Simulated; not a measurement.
# Ru4Th2, PBE: a self-consistent calculation at fixed positions

Program: an electronic-structure code (development build), plane waves with its own PAW datasets. The cell matches entry 1537794 of the Crystallography Open Database, at 1.009 times its volume per atom.

## Input

Lengths are in Å, energies in eV and positions fractional. Keys for the starting density, mixing and convergence are left out.

```yaml
crystal:
  lattice:
    - [0.0, 3.837765, 3.837765]
    - [3.837765, 0.0, 3.837765]
    - [3.837765, 3.837765, 0.0]
  atoms:
    - { symbol: Ru, position: [0.625, 0.625, 0.625] }
    - { symbol: Ru, position: [0.125, 0.625, 0.625] }
    - { symbol: Ru, position: [0.625, 0.625, 0.125] }
    - { symbol: Ru, position: [0.625, 0.125, 0.625] }
    - { symbol: Th, position: [0.0, 0.0, 0.0] }
    - { symbol: Th, position: [0.25, 0.25, 0.25] }
kpoints:
  mp_grid: { grid: [4, 4, 4], shift: [0.0, 0.0, 0.0] }
magnetization:
  spin_polarized: false
scf:
  occupations: { method: fermi_dirac }
  lower_state_search: "off"
hamiltonian:
  pseudopotentials: { kind: paw }
  xc: pbe
basis:
  ecutwfc: 420
```

## Result

- Free energy: -49983.9319 eV per cell, -8330.6553 eV per atom (its zero depends on the PAW datasets)
- Energy extrapolated to zero smearing: -49983.8237 eV per cell
- Valence electrons: 88
- k-points at the start of the run: 8
- Spin: not polarised

Electrons near each atom are the smooth valence density's integral over a sphere (radii in Å: Ru 1.40, Th 1.40). The spheres may overlap, only waves up to 11 Å⁻¹ are summed, and the values aren't ionic charges.

| Atom | Electrons |
|---|---|
| Ru 1 | 15.24 |
| Ru 2 | 15.24 |
| Ru 3 | 15.24 |
| Ru 4 | 15.24 |
| Th 5 | 8.71 |
| Th 6 | 8.71 |

Long-wave Fourier components of the smooth valence density, as its integral over the cell times exp(-iG·r), in electrons:

| h k l | d, Å | Re | Im |
|---|---|---|---|
| 0 0 1 | 4.431 | -10.9 | 10.9 |
| 0 1 0 | 4.431 | -10.9 | 10.9 |
| 1 0 0 | 4.431 | -10.9 | 10.9 |
| 1 1 1 | 4.431 | -10.9 | -10.9 |
| 0 1 -1 | 2.714 | 5.95 | 0.00 |
| 1 0 -1 | 2.714 | 5.95 | 0.00 |
| 1 1 2 | 2.714 | 5.95 | 0.00 |
| 1 2 1 | 2.714 | 5.95 | 0.00 |
| 1 -1 0 | 2.714 | 5.95 | 0.00 |
| 2 1 1 | 2.714 | 5.95 | 0.00 |
| 1 1 -1 | 2.314 | 12.1 | -12.1 |
| 1 2 0 | 2.314 | 12.1 | 12.1 |
| 2 1 0 | 2.314 | 12.1 | 12.1 |
| 2 2 1 | 2.314 | 12.1 | -12.1 |

This state isn't known to be the ground state.
